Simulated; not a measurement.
# Pd2Te2, a composed functional: a self-consistent calculation at fixed positions

Program: an electronic-structure code (development build), plane waves with its own PAW datasets. The cell is a known structure type with other elements put in, at an estimated volume. It was generated, and needn't be a real material.

## Input

Lengths are in Å, energies in eV and positions fractional. Keys for the starting density, mixing and convergence are left out.

```yaml
crystal:
  lattice:
    - [2.07042021, 3.586073, 0.0]
    - [-2.07042021, 3.586073, 0.0]
    - [0.0, 0.0, 5.48553169]
  atoms:
    - { symbol: Pd, position: [0.0, 0.0, 0.0], spin: 1.0 }
    - { symbol: Pd, position: [0.0, 0.0, 0.5], spin: 1.0 }
    - { symbol: Te, position: [0.3333, 0.3334, 0.25] }
    - { symbol: Te, position: [0.6666, 0.6667, 0.75] }
kpoints:
  mp_grid: { grid: [3, 3, 2], shift: [0, 0, 0] }
magnetization:
  spin_polarized: true
scf:
  occupations: { method: fermi_dirac, width: 0.0256 }
hamiltonian:
  pseudopotentials: { kind: paw }
  xc:
    exchange: pbe
    correlation: pbe
    exx: [{ coeff: 0.251, omega: 0.502 }, { coeff: 0.053 }]
basis:
  ecutwfc: 420
```

## Result

The hybrid ran on the mesh above. Its free energy and density were then corrected to a 5×5×4 mesh, by adding the change that a PBE run showed between the two meshes.

- Free energy: -27920.2167 eV per cell, -6980.0542 eV per atom (its zero depends on the PAW datasets)
- Valence electrons: 68
- Spin: collinear
- Total spin moment of the cell: about -0.1 μB

Electrons near each atom are the smooth valence density's integral over a sphere (radii in Å: Pd 1.40, Te 1.40). The spheres may overlap, only waves up to 11 Å⁻¹ are summed, and the values aren't ionic charges. The spin moments are the program's own, from other spheres that don't overlap.

| Atom | Electrons | Spin moment, μB |
|---|---|---|
| Pd 1 | 17.50 | 0.00 |
| Pd 2 | 17.50 | -0.05 |
| Te 3 | 14.11 | -0.01 |
| Te 4 | 14.11 | -0.01 |

Long-wave Fourier components of the smooth valence density, as its integral over the cell times exp(-iG·r), in electrons:

| h k l | d, Å | Re | Im |
|---|---|---|---|
| 1 1 0 | 3.586 | 15.7 | 0.00 |
| 0 1 0 | 3.586 | 15.7 | 0.00 |
| 1 0 0 | 3.586 | 15.7 | 0.00 |
| 1 1 1 | 3.002 | 16.2 | 0.00 |
| 1 1 -1 | 3.002 | -16.2 | 0.00 |
| 0 1 1 | 3.002 | -16.2 | 0.01 |
| 0 1 -1 | 3.002 | 16.2 | -0.01 |
| 1 0 1 | 3.002 | -16.2 | -0.01 |
| 1 0 -1 | 3.002 | 16.2 | 0.01 |
| 0 0 2 | 2.743 | 4.49 | 0.00 |
| 1 1 2 | 2.179 | 23.4 | 0.00 |
| 1 1 -2 | 2.179 | 23.4 | 0.00 |
| 0 1 2 | 2.179 | 23.4 | 0.00 |
| 0 1 -2 | 2.179 | 23.4 | 0.00 |

This state isn't known to be the ground state.
